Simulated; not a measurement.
# Pb2Li4Ga2, PBE: a self-consistent calculation at fixed positions

Program: an electronic-structure code (development build), plane waves with its own PAW datasets. The cell is disordered. It was generated, and needn't be a real material.

## Input

Lengths are in Å, energies in eV and positions fractional. Keys for the starting density, mixing and convergence are left out.

```yaml
crystal:
  lattice:
    - [5.223502, -0.664859, 0.521624]
    - [-0.016894, 5.306838, -0.831297]
    - [1.357472, 0.180139, 5.500094]
  atoms:
    - { symbol: Pb, position: [0.386507, 0.80714, 0.356517] }
    - { symbol: Pb, position: [0.883128, 0.963482, 0.722184] }
    - { symbol: Li, position: [0.374373, 0.292853, 0.2633] }
    - { symbol: Li, position: [0.975746, 0.510725, 0.216891] }
    - { symbol: Li, position: [0.735705, 0.471157, 0.855675] }
    - { symbol: Li, position: [0.266468, 0.489211, 0.735625] }
    - { symbol: Ga, position: [0.360586, 0.054872, 0.832852] }
    - { symbol: Ga, position: [0.920052, 0.983554, 0.197922] }
kpoints:
  mp_grid: { grid: [4, 4, 4], shift: [0.0, 0.0, 0.0] }
magnetization:
  spin_polarized: false
scf:
  occupations: { method: fermi_dirac }
  lower_state_search: "off"
hamiltonian:
  pseudopotentials: { kind: paw }
  xc: pbe
basis:
  ecutwfc: 420
```

## Result

- Free energy: -32196.9972 eV per cell, -4024.6247 eV per atom (its zero depends on the PAW datasets)
- Energy extrapolated to zero smearing: -32196.9521 eV per cell
- Valence electrons: 66
- k-points at the start of the run: 36
- Spin: not polarised

Electrons near each atom are the smooth valence density's integral over a sphere (radii in Å: Pb 1.40, Li 1.40, Ga 1.40). The spheres may overlap, only waves up to 11 Å⁻¹ are summed, and the values aren't ionic charges.

| Atom | Electrons |
|---|---|
| Pb 1 | 12.20 |
| Pb 2 | 12.19 |
| Li 3 | 2.80 |
| Li 4 | 2.69 |
| Li 5 | 2.66 |
| Li 6 | 2.70 |
| Ga 7 | 12.09 |
| Ga 8 | 12.06 |

Long-wave Fourier components of the smooth valence density, as its integral over the cell times exp(-iG·r), in electrons:

| h k l | d, Å | Re | Im |
|---|---|---|---|
| 0 0 1 | 5.338 | 1.98 | 0.83 |
| 0 1 0 | 5.301 | 28.9 | 7.53 |
| 1 0 0 | 4.968 | 2.65 | -4.37 |
| 1 0 1 | 4.396 | 2.85 | -0.17 |
| 0 1 -1 | 3.917 | -4.42 | -11.3 |
| 1 -1 0 | 3.842 | 5.87 | 1.83 |
| 1 -1 1 | 3.689 | 13.3 | -5.75 |
| 0 1 1 | 3.623 | 10.1 | -3.14 |
| 1 1 0 | 3.441 | 5.08 | 1.29 |
| 1 0 -1 | 3.171 | 2.23 | 4.95 |
| 1 1 1 | 3.144 | -6.00 | -7.33 |
| 1 -1 -1 | 2.750 | -4.77 | -7.56 |
| 1 0 2 | 2.740 | 5.52 | -18.0 |
| 1 1 -1 | 2.693 | -2.54 | 9.10 |

This state isn't known to be the ground state.
